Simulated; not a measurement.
# NaCoO2, PBE0: a self-consistent calculation at fixed positions

Program: an electronic-structure code (development build), plane waves with its own PAW datasets. The cell is a known structure type with other elements put in, at an estimated volume. It was generated, and needn't be a real material.

## Input

Lengths are in Å, energies in eV and positions fractional. Keys for the starting density, mixing and convergence are left out.

```yaml
crystal:
  lattice:
    - [1.400283, 2.42536, 0.0]
    - [-1.400283, 2.42536, 0.0]
    - [0.0, -1.616907, 5.16887]
  atoms:
    - { symbol: Na, position: [0.0, 0.0, 0.0] }
    - { symbol: Co, position: [0.5, 0.5, 0.5], spin: 3.0 }
    - { symbol: O, position: [0.228, 0.228, 0.684] }
    - { symbol: O, position: [0.772, 0.772, 0.316] }
kpoints:
  mp_grid: { grid: [5, 5, 2], shift: [0, 0, 0] }
magnetization:
  spin_polarized: true
scf:
  occupations: { method: cold, width: 0.022 }
hamiltonian:
  pseudopotentials: { kind: paw }
  xc: pbe0
basis:
  ecutwfc: 420
```

## Result

The hybrid ran on the mesh above. Its free energy and density were then corrected to a 7×7×4 mesh, by adding the change that a PBE run showed between the two meshes.

- Free energy: -7746.5427 eV per cell, -1936.6357 eV per atom (its zero depends on the PAW datasets)
- Valence electrons: 38
- k-points at the start of the run: 18
- Spin: collinear, with every site's spin moment under 0.01 μB

Electrons near each atom are the smooth valence density's integral over a sphere (radii in Å: Na 1.40, Co 1.39, O 0.95). The spheres may overlap, only waves up to 11 Å⁻¹ are summed, and the values aren't ionic charges.

| Atom | Electrons |
|---|---|
| Na 1 | 8.69 |
| Co 2 | 18.39 |
| O 3 | 5.84 |
| O 4 | 5.84 |

Long-wave Fourier components of the smooth valence density, as its integral over the cell times exp(-iG·r), in electrons:

| h k l | d, Å | Re | Im |
|---|---|---|---|
| 0 0 1 | 5.169 | -11.6 | 0.00 |
| 0 0 2 | 2.584 | 12.1 | 0.00 |
| 0 1 0 | 2.396 | -3.93 | 0.00 |
| 1 0 0 | 2.396 | -3.93 | 0.00 |
| 1 1 -1 | 2.396 | -3.93 | 0.00 |
| 0 1 -1 | 2.315 | 9.56 | 0.00 |
| 1 0 -1 | 2.315 | 9.56 | 0.00 |
| 1 1 0 | 2.315 | 9.56 | 0.00 |
| 0 1 1 | 2.056 | 20.6 | 0.00 |
| 1 0 1 | 2.056 | 20.6 | 0.00 |
| 1 1 -2 | 2.056 | 20.6 | 0.00 |
| 0 1 -2 | 1.911 | -0.46 | 0.00 |
| 1 0 -2 | 1.911 | -0.46 | 0.00 |
| 1 1 1 | 1.911 | -0.46 | 0.00 |

This state isn't known to be the ground state. A hybrid can settle in a wrong state on a partly filled d or f shell, so these values are doubtful.
